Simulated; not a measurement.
# CrS2Li, HSE06: a self-consistent calculation at fixed positions

Program: an electronic-structure code (development build), plane waves with its own PAW datasets. The cell is strained, with displaced atoms. It was generated, and needn't be a real material.

## Input

Lengths are in Å, energies in eV and positions fractional. Keys for the starting density, mixing and convergence are left out.

```yaml
crystal:
  lattice:
    - [1.72013, 3.079068, 0.051552]
    - [-1.826109, 3.140255, 0.04589]
    - [0.009863, 0.097997, 6.133881]
  atoms:
    - { symbol: Cr, position: [0.989246, 0.010473, 0.002287], spin: 3.0 }
    - { symbol: S, position: [0.328304, 0.339499, 0.226923], spin: 0.0 }
    - { symbol: S, position: [0.659367, 0.66845, 0.777389], spin: 0.0 }
    - { symbol: Li, position: [0.994894, 0.998722, 0.492416], spin: 0.0 }
kpoints:
  mp_grid: { grid: [2, 2, 1], shift: [0, 0, 0] }
magnetization:
  spin_polarized: true
scf:
  occupations: { method: cold, width: 0.0225 }
hamiltonian:
  pseudopotentials: { kind: paw }
  xc: hse06
basis:
  ecutwfc: 420
```

## Result

The hybrid ran on the mesh above. Its free energy and density were then corrected to a 6×6×3 mesh, by adding the change that a PBE run showed between the two meshes.

- Free energy: -5391.4104 eV per cell, -1347.8526 eV per atom (its zero depends on the PAW datasets)
- Valence electrons: 29
- k-points at the start of the run: 4
- Spin: collinear
- Total spin moment of the cell: about 3.0 μB

Electrons near each atom are the smooth valence density's integral over a sphere (radii in Å: Cr 1.40, S 1.32, Li 1.40). The spheres may overlap, only waves up to 11 Å⁻¹ are summed, and the values aren't ionic charges. The spin moments are the program's own, from other spheres that don't overlap.

| Atom | Electrons | Spin moment, μB |
|---|---|---|
| Cr 1 | 13.17 | 2.96 |
| S 2 | 5.42 | -0.13 |
| S 3 | 5.40 | -0.15 |
| Li 4 | 2.63 | -0.01 |

Long-wave Fourier components of the smooth valence density, as the integral over the cell of the density times exp(-iG·r), in electrons:

| h k l | d, Å | Re | Im |
|---|---|---|---|
| 0 0 1 | 6.132 | 11.5 | -0.32 |
| 0 1 0 | 3.126 | 8.47 | -0.54 |
| 1 1 0 | 3.107 | 8.65 | 0.06 |
| 0 0 2 | 3.066 | 6.02 | 0.06 |
| 1 0 0 | 3.034 | 8.43 | 0.58 |
| 1 1 1 | 2.808 | 10.8 | -0.27 |
| 0 1 1 | 2.799 | 2.74 | -0.65 |
| 0 1 -1 | 2.771 | 10.5 | -0.42 |
| 1 0 1 | 2.740 | 2.85 | 0.23 |
| 1 1 -1 | 2.737 | 2.81 | 0.04 |
| 1 0 -1 | 2.699 | 10.2 | 0.91 |
| 1 1 2 | 2.218 | 10.7 | -0.01 |
| 0 1 2 | 2.202 | 9.29 | -0.55 |
| 1 0 2 | 2.177 | 9.20 | 0.49 |

This state isn't known to be the ground state. The atoms' spin moments are those before the correction to the finer mesh. A hybrid can settle in a wrong state on a partly filled d or f shell, so these values are doubtful.
